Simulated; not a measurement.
# Bi4H4O4, a composed functional: a self-consistent calculation at fixed positions

Program: an electronic-structure code (development build), plane waves with its own PAW datasets. The cell is a known structure type with other elements put in, at an estimated volume. It was generated, and needn't be a real material.

## Input

Lengths are in Å, energies in eV and positions fractional. Keys for the starting density, mixing and convergence are left out.

```yaml
crystal:
  lattice:
    - [5.616741, 0.0, 0.0]
    - [0.0, 3.750838, 0.0]
    - [-2.556336, 0.0, 6.888496]
  atoms:
    - { symbol: Bi, position: [0.764, 0.257, 0.059] }
    - { symbol: Bi, position: [0.736, 0.757, 0.441] }
    - { symbol: Bi, position: [0.236, 0.743, 0.941] }
    - { symbol: Bi, position: [0.264, 0.243, 0.559] }
    - { symbol: H, position: [0.306, 0.139, 0.237] }
    - { symbol: H, position: [0.194, 0.639, 0.263] }
    - { symbol: H, position: [0.694, 0.861, 0.763] }
    - { symbol: H, position: [0.806, 0.361, 0.737] }
    - { symbol: O, position: [0.445, 0.264, 0.211] }
    - { symbol: O, position: [0.055, 0.764, 0.289] }
    - { symbol: O, position: [0.555, 0.736, 0.789] }
    - { symbol: O, position: [0.945, 0.236, 0.711] }
kpoints:
  mp_grid: { grid: [4, 5, 3], shift: [0.0, 0.5, 0.5] }
magnetization:
  spin_polarized: false
scf:
  occupations: { method: gaussian, width: 0.0474 }
  lower_state_search: "off"
hamiltonian:
  pseudopotentials: { kind: paw }
  xc: { exchange: { rpbe: 0.49, pbe: 0.51 }, correlation: vwn5 }
basis:
  ecutwfc: 420
```

## Result

- Free energy: -52373.0768 eV per cell, -4364.4231 eV per atom (its zero depends on the PAW datasets)
- Energy extrapolated to zero smearing: -52373.0733 eV per cell
- Valence electrons: 88
- k-points at the start of the run: 21
- Spin: not polarised

Electrons near each atom are the smooth valence density's integral over a sphere (radii in Å: Bi 1.40, H 0.66, O 0.95). The spheres may overlap, only waves up to 11 Å⁻¹ are summed, and the values aren't ionic charges.

| Atom | Electrons |
|---|---|
| Bi 1 | 12.76 |
| Bi 2 | 12.76 |
| Bi 3 | 12.76 |
| Bi 4 | 12.76 |
| H 5 | 1.05 |
| H 6 | 1.05 |
| H 7 | 1.05 |
| H 8 | 1.05 |
| O 9 | 5.85 |
| O 10 | 5.85 |
| O 11 | 5.85 |
| O 12 | 5.85 |

Long-wave Fourier components of the smooth valence density, as its integral over the cell times exp(-iG·r), in electrons:

| h k l | d, Å | Re | Im |
|---|---|---|---|
| 1 0 -1 | 5.133 | -8.02 | 0.00 |
| 1 0 1 | 3.620 | 3.17 | 0.00 |
| 0 0 2 | 3.444 | 7.15 | 0.00 |
| 0 1 1 | 3.294 | -1.68 | 0.00 |
| 0 1 -1 | 3.294 | -1.68 | 0.00 |
| 1 1 0 | 3.055 | 0.87 | 0.00 |
| 1 -1 0 | 3.055 | 0.87 | 0.00 |
| 1 1 -1 | 3.028 | 11.8 | 0.00 |
| 1 -1 -1 | 3.028 | -11.8 | 0.00 |
| 2 0 0 | 2.633 | -15.2 | 0.00 |
| 1 1 1 | 2.605 | 37.8 | 0.00 |
| 1 -1 1 | 2.605 | -37.8 | 0.00 |
| 2 0 -2 | 2.567 | -36.6 | 0.00 |
| 1 1 -2 | 2.556 | -0.09 | 0.00 |

This state isn't known to be the ground state.
